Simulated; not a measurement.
# Mo2S4, r2SCANh: a self-consistent calculation at fixed positions

Program: an electronic-structure code (development build), plane waves with its own PAW datasets. The cell matches entry 1010993 of the Crystallography Open Database, at 1.027 times its volume per atom.

## Input

Lengths are in Å, energies in eV and positions fractional. Keys for the starting density, mixing and convergence are left out.

```yaml
crystal:
  lattice:
    - [1.589181, 2.752542, 0.0]
    - [-1.589181, 2.752542, 0.0]
    - [0.0, 0.0, 12.410744]
  atoms:
    - { symbol: Mo, position: [0.3333, 0.3334, 0.25] }
    - { symbol: Mo, position: [0.6666, 0.6667, 0.75] }
    - { symbol: S, position: [0.3333, 0.3334, 0.621] }
    - { symbol: S, position: [0.6666, 0.6667, 0.121] }
    - { symbol: S, position: [0.3333, 0.3334, 0.879] }
    - { symbol: S, position: [0.6667, 0.6667, 0.379] }
kpoints:
  mp_grid: { grid: [4, 4, 1], shift: [0, 0, 0] }
magnetization:
  spin_polarized: false
scf:
  occupations: { method: fermi_dirac }
hamiltonian:
  pseudopotentials: { kind: paw }
  xc: r2scanh
basis:
  ecutwfc: 500
```

## Result

The hybrid ran on the mesh above. Its free energy and density were then corrected to a 6×6×2 mesh, by adding the change that an r2SCAN run showed between the two meshes.

- Free energy: -13562.7737 eV per cell, -2260.4623 eV per atom (its zero depends on the PAW datasets)
- Valence electrons: 52
- k-points at the start of the run: 10
- Spin: not polarised

Electrons near each atom are the smooth valence density's integral over a sphere (radii in Å: Mo 1.40, S 1.32). The spheres may overlap, only waves up to 11 Å⁻¹ are summed, and the values aren't ionic charges.

| Atom | Electrons |
|---|---|
| Mo 1 | 12.80 |
| Mo 2 | 12.80 |
| S 3 | 5.45 |
| S 4 | 5.45 |
| S 5 | 5.45 |
| S 6 | 5.45 |

Long-wave Fourier components of the smooth valence density, as its integral over the cell times exp(-iG·r), in electrons:

| h k l | d, Å | Re | Im |
|---|---|---|---|
| 0 0 2 | 6.205 | -22.8 | 0.00 |
| 0 0 4 | 3.103 | 4.97 | 0.00 |
| 0 1 0 | 2.752 | -11.4 | 0.00 |
| 1 0 0 | 2.752 | -11.4 | 0.00 |
| 1 1 0 | 2.752 | -11.4 | 0.00 |
| 0 1 1 | 2.687 | -6.65 | 0.00 |
| 0 1 -1 | 2.687 | 6.65 | 0.00 |
| 1 0 1 | 2.687 | -6.65 | 0.00 |
| 1 0 -1 | 2.687 | 6.65 | 0.00 |
| 1 1 1 | 2.687 | 6.65 | 0.00 |
| 1 1 -1 | 2.687 | -6.65 | 0.00 |
| 0 1 2 | 2.516 | 6.00 | 0.00 |
| 0 1 -2 | 2.516 | 6.00 | 0.00 |
| 1 0 2 | 2.516 | 6.00 | 0.00 |

This state isn't known to be the ground state.
